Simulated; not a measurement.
# GdH2, a composed functional: a self-consistent calculation at fixed positions

Program: an electronic-structure code (development build), plane waves with its own PAW datasets. The cell is strained, with displaced atoms. It was generated, and needn't be a real material.

## Input

Lengths are in Å, energies in eV and positions fractional. Keys for the starting density, mixing and convergence are left out.

```yaml
crystal:
  lattice:
    - [-0.003265, 2.611061, 2.611941]
    - [2.611012, 0.016145, 2.592531]
    - [2.61268, 2.59332, 0.014477]
  atoms:
    - { symbol: Gd, position: [0.042066, 0.038946, 0.873385], spin: 7.0 }
    - { symbol: H, position: [0.214065, 0.27524, 0.27615] }
    - { symbol: H, position: [0.682787, 0.787499, 0.779796] }
kpoints:
  mp_grid: { grid: [4, 4, 4], shift: [0, 0, 0] }
magnetization:
  spin_polarized: true
scf:
  occupations: { method: fermi_dirac }
hamiltonian:
  pseudopotentials: { kind: paw }
  xc: { exchange: pbe, correlation: pbe, exx: { coeff: 0.273 } }
basis:
  ecutwfc: 420
```

## Result

The hybrid ran on the mesh above. Its free energy and density were then corrected to a 6×6×6 mesh, by adding the change that a PBE run showed between the two meshes.

- Free energy: -9366.3381 eV per cell, -3122.1127 eV per atom (its zero depends on the PAW datasets)
- Valence electrons: 20
- k-points at the start of the run: 36
- Spin: collinear
- Total spin moment of the cell: about 7.4 μB

Electrons near each atom are the smooth valence density's integral over a sphere (radii in Å: Gd 1.40, H 0.66). The spheres may overlap, only waves up to 11 Å⁻¹ are summed, and the values aren't ionic charges. The spin moments are the program's own, from other spheres that don't overlap.

| Atom | Electrons | Spin moment, μB |
|---|---|---|
| Gd 1 | 15.83 | 6.53 |
| H 2 | 0.75 | -0.01 |
| H 3 | 0.72 | -0.01 |

Long-wave Fourier components of the smooth valence density, as the integral over the cell of the density times exp(-iG·r), in electrons:

| h k l | d, Å | Re | Im |
|---|---|---|---|
| 1 0 0 | 3.019 | 9.90 | -2.74 |
| 1 1 1 | 3.014 | 10.1 | 2.93 |
| 0 0 1 | 2.991 | 7.24 | 7.33 |
| 0 1 0 | 2.989 | 10.1 | -2.51 |
| 0 1 1 | 2.614 | 6.51 | 5.32 |
| 1 1 0 | 2.595 | 6.57 | -4.60 |
| 1 0 1 | 2.594 | 6.47 | 4.39 |
| 2 1 1 | 1.847 | 6.57 | 0.37 |
| 1 0 -1 | 1.843 | 3.60 | -4.54 |
| 1 -1 0 | 1.842 | 6.45 | 0.33 |
| 1 1 2 | 1.841 | 3.55 | 4.82 |
| 1 2 1 | 1.840 | 6.56 | 0.02 |
| 0 1 -1 | 1.823 | 3.70 | -4.83 |
| 1 -1 -1 | 1.577 | 2.87 | -2.89 |

This state isn't known to be the ground state. The atoms' spin moments are those before the correction to the finer mesh.
